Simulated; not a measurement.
# F14Br2, r2SCAN: a self-consistent calculation at fixed positions

Program: an electronic-structure code (development build), plane waves with its own PAW datasets. The cell is a known structure type with other elements put in, then strained and with its atoms displaced. It was generated, and needn't be a real material.

## Input

Lengths are in Å, energies in eV and positions fractional. Keys for the starting density, mixing and convergence are left out.

```yaml
crystal:
  lattice:
    - [-8.409482, 0.016764, 0.010436]
    - [0.004841, -4.2461, 2.934046]
    - [-0.012172, 4.253817, 2.945193]
  atoms:
    - { symbol: F, position: [0.923971, 0.180003, 0.318572] }
    - { symbol: F, position: [0.070011, 0.336404, 0.179165] }
    - { symbol: F, position: [0.557456, 0.661111, 0.855129] }
    - { symbol: F, position: [0.44206, 0.814282, 0.635735] }
    - { symbol: Br, position: [0.006005, 0.993763, 0.987162] }
    - { symbol: Br, position: [0.503098, 0.488185, 0.511328] }
    - { symbol: F, position: [0.178085, 0.927598, 0.156733] }
    - { symbol: F, position: [0.834968, 0.184022, 0.927404] }
    - { symbol: F, position: [0.323151, 0.437049, 0.675623] }
    - { symbol: F, position: [0.680844, 0.674786, 0.416343] }
    - { symbol: F, position: [0.985675, 0.316271, 0.294423] }
    - { symbol: F, position: [0.499199, 0.79356, 0.788608] }
    - { symbol: F, position: [0.889947, 0.954653, 0.255081] }
    - { symbol: F, position: [0.120667, 0.263961, 0.921067] }
    - { symbol: F, position: [0.609706, 0.429955, 0.769014] }
    - { symbol: F, position: [0.382081, 0.768386, 0.449715] }
kpoints:
  mp_grid: { grid: [2, 4, 4], shift: [0.0, 0.0, 0.0] }
magnetization:
  spin_polarized: false
scf:
  occupations: { method: gaussian, width: 0.0944 }
  lower_state_search: "off"
hamiltonian:
  pseudopotentials: { kind: paw }
  xc: r2scan
basis:
  ecutwfc: 500
```

## Result

- Free energy: -16737.8597 eV per cell, -1046.1162 eV per atom (its zero depends on the PAW datasets)
- Energy extrapolated to zero smearing: -16737.8220 eV per cell
- Valence electrons: 112
- k-points at the start of the run: 20
- Spin: not polarised

Electrons near each atom are the smooth valence density's integral over a sphere (radii in Å: F 0.96, Br 1.40). The spheres may overlap, only waves up to 11 Å⁻¹ are summed, and the values aren't ionic charges.

| Atom | Electrons |
|---|---|
| F 1 | 10.37 |
| F 2 | 9.38 |
| F 3 | 9.55 |
| F 4 | 10.63 |
| Br 5 | 9.12 |
| Br 6 | 9.90 |
| F 7 | 6.77 |
| F 8 | 6.77 |
| F 9 | 6.77 |
| F 10 | 6.72 |
| F 11 | 11.24 |
| F 12 | 10.82 |
| F 13 | 7.89 |
| F 14 | 7.23 |
| F 15 | 7.63 |
| F 16 | 8.26 |

Long-wave Fourier components of the smooth valence density, as its integral over the cell times exp(-iG·r), in electrons:

| h k l | d, Å | Re | Im |
|---|---|---|---|
| 1 0 0 | 8.409 | -0.12 | -0.08 |
| 0 0 1 | 4.841 | 0.79 | 0.32 |
| 0 1 0 | 4.829 | -2.30 | -0.65 |
| 0 1 -1 | 4.250 | 21.0 | -0.55 |
| 2 0 0 | 4.205 | 24.3 | 1.30 |
| 1 0 1 | 4.204 | 23.2 | -37.0 |
| 1 -1 0 | 4.188 | 18.5 | 37.6 |
| 1 0 -1 | 4.188 | 18.8 | 36.6 |
| 1 1 0 | 4.188 | 21.3 | -37.9 |
| 1 -1 1 | 3.799 | 2.37 | 1.61 |
| 1 1 -1 | 3.787 | 2.20 | -2.19 |
| 2 0 1 | 3.181 | 4.81 | -14.2 |
| 2 -1 0 | 3.171 | 0.84 | 13.1 |
| 2 1 0 | 3.171 | -3.06 | 14.6 |

This state isn't known to be the ground state.
